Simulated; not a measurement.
# Ag2Na5S4, PBE: a self-consistent calculation at fixed positions

Program: an electronic-structure code (development build), plane waves with its own PAW datasets. The cell is a crystal's, with a point defect. It was generated, and needn't be a real material.

## Input

Lengths are in Å, energies in eV and positions fractional. Keys for the starting density, mixing and convergence are left out.

```yaml
crystal:
  lattice:
    - [0.140669, 0.072565, 6.975744]
    - [6.238444, -0.016375, 0.130144]
    - [3.032742, 6.328319, -3.356606]
  atoms:
    - { symbol: Ag, position: [0.977931, 0.987802, 0.999855] }
    - { symbol: Ag, position: [0.495891, 0.980066, 0.020951] }
    - { symbol: Na, position: [0.704556, 0.528254, 0.968684] }
    - { symbol: S, position: [0.113231, 0.122715, 0.275237] }
    - { symbol: S, position: [0.879092, 0.858566, 0.754288] }
    - { symbol: S, position: [0.375283, 0.386784, 0.726187] }
    - { symbol: S, position: [0.659705, 0.60639, 0.299212] }
    - { symbol: Na, position: [0.469111, 0.794735, 0.447854] }
    - { symbol: Na, position: [0.029336, 0.222929, 0.543148] }
    - { symbol: Na, position: [0.51063, 0.205486, 0.54879] }
    - { symbol: Na, position: [0.970591, 0.771503, 0.439651] }
kpoints:
  mp_grid: { grid: [3, 3, 3], shift: [0.0, 0.5, 0.0] }
magnetization:
  spin_polarized: false
scf:
  occupations: { method: fermi_dirac }
  lower_state_search: "off"
hamiltonian:
  pseudopotentials: { kind: paw }
  xc: pbe
basis:
  ecutwfc: 420
```

## Result

- Free energy: -26228.2094 eV per cell, -2384.3827 eV per atom (its zero depends on the PAW datasets)
- Energy extrapolated to zero smearing: -26228.0806 eV per cell
- Valence electrons: 107
- k-points at the start of the run: 14
- Spin: not polarised

Electrons near each atom are the smooth valence density's integral over a sphere (radii in Å: Ag 1.40, Na 1.40, S 1.32). The spheres may overlap, only waves up to 11 Å⁻¹ are summed, and the values aren't ionic charges.

| Atom | Electrons |
|---|---|
| Ag 1 | 18.16 |
| Ag 2 | 18.06 |
| Na 3 | 8.26 |
| S 4 | 5.31 |
| S 5 | 5.38 |
| S 6 | 5.28 |
| S 7 | 5.37 |
| Na 8 | 8.37 |
| Na 9 | 8.35 |
| Na 10 | 8.37 |
| Na 11 | 8.44 |

Long-wave Fourier components of the smooth valence density, as its integral over the cell times exp(-iG·r), in electrons:

| h k l | d, Å | Re | Im |
|---|---|---|---|
| 0 0 1 | 6.372 | 8.26 | -1.41 |
| 1 0 0 | 6.170 | -1.31 | 9.50 |
| 1 0 -1 | 6.062 | -0.81 | 10.3 |
| 0 1 0 | 5.613 | 31.1 | 5.01 |
| 0 1 1 | 5.587 | 28.8 | 1.02 |
| 1 1 0 | 4.745 | -2.21 | -6.70 |
| 1 -1 -1 | 4.555 | 1.55 | -6.75 |
| 1 1 1 | 3.824 | -10.2 | -2.51 |
| 1 1 -1 | 3.788 | 16.5 | -6.37 |
| 1 -1 0 | 3.737 | 16.7 | -5.70 |
| 1 -1 -2 | 3.674 | -14.4 | -9.13 |
| 1 0 1 | 3.662 | -1.83 | 9.16 |
| 1 0 -2 | 3.594 | 2.12 | 2.07 |
| 0 1 -1 | 3.520 | 7.90 | 7.94 |

This state isn't known to be the ground state.
